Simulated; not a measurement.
# Ta3B4, a composed functional: a self-consistent calculation at fixed positions

Program: an electronic-structure code (development build), plane waves with its own PAW datasets. The cell is a slab in vacuum. It was generated, and needn't be a real material.

## Input

Lengths are in Å, energies in eV and positions fractional. Keys for the starting density, mixing and convergence are left out.

```yaml
crystal:
  lattice:
    - [8.806936, 0.0, 0.0]
    - [0.530121, -3.113956, 0.0]
    - [0.0, 0.0, 19.24270242]
  atoms:
    - { symbol: Ta, position: [0.950386, 0.532576, 0.46400688] }
    - { symbol: B, position: [0.672658, 0.706144, 0.48444547] }
    - { symbol: B, position: [0.24068, 0.370703, 0.4417259] }
    - { symbol: Ta, position: [0.187147, 0.906232, 0.54360882] }
    - { symbol: Ta, position: [0.504104, 0.277707, 0.52866389] }
    - { symbol: B, position: [0.756044, 0.143007, 0.51544141] }
    - { symbol: B, position: [0.918718, 0.080334, 0.5582741] }
kpoints:
  mp_grid: { grid: [2, 6, 1], shift: [0.5, 0.5, 0.0] }
magnetization:
  spin_polarized: false
scf:
  occupations: { method: fermi_dirac }
  lower_state_search: "off"
hamiltonian:
  pseudopotentials: { kind: paw }
  xc: { exchange: { rpw86: 0.82, slater: 0.18 }, correlation: lda }
efield:
  axis: 3
  dipole_correction: true
  amplitude: -0.129
basis:
  ecutwfc: 420
```

## Result

- Free energy: -30681.6545 eV per cell, -4383.0935 eV per atom (its zero depends on the PAW datasets)
- Energy extrapolated to zero smearing: -30681.5071 eV per cell
- Valence electrons: 51
- k-points at the start of the run: 6
- Spin: not polarised

Electrons near each atom are the smooth valence density's integral over a sphere (radii in Å: Ta 1.40, B 1.15). The spheres may overlap, only waves up to 11 Å⁻¹ are summed, and the values aren't ionic charges.

| Atom | Electrons |
|---|---|
| Ta 1 | 11.10 |
| B 2 | 2.97 |
| B 3 | 2.31 |
| Ta 4 | 11.00 |
| Ta 5 | 11.07 |
| B 6 | 3.34 |
| B 7 | 2.86 |

Long-wave Fourier components of the smooth valence density, as the integral over the cell of the density times exp(-iG·r), in electrons:

| h k l | d, Å | Re | Im |
|---|---|---|---|
| 0 0 1 | 19.243 | -48.6 | 2.90 |
| 0 0 2 | 9.621 | 41.9 | -5.27 |
| 1 0 0 | 8.682 | 5.31 | -3.23 |
| 1 0 1 | 7.914 | -2.72 | 0.44 |
| 1 0 -1 | 7.914 | -6.89 | 5.10 |
| 1 0 2 | 6.446 | -0.47 | 2.87 |
| 1 0 -2 | 6.446 | 7.37 | -6.00 |
| 0 0 3 | 6.414 | -32.6 | 6.80 |
| 1 0 3 | 5.159 | 3.74 | -6.17 |
| 1 0 -3 | 5.159 | -6.92 | 6.10 |
| 0 0 4 | 4.811 | 22.6 | -7.43 |
| 2 0 0 | 4.341 | 5.81 | -1.70 |
| 2 0 1 | 4.235 | -3.85 | 1.02 |
| 2 0 -1 | 4.235 | -7.58 | 2.32 |

This state isn't known to be the ground state.
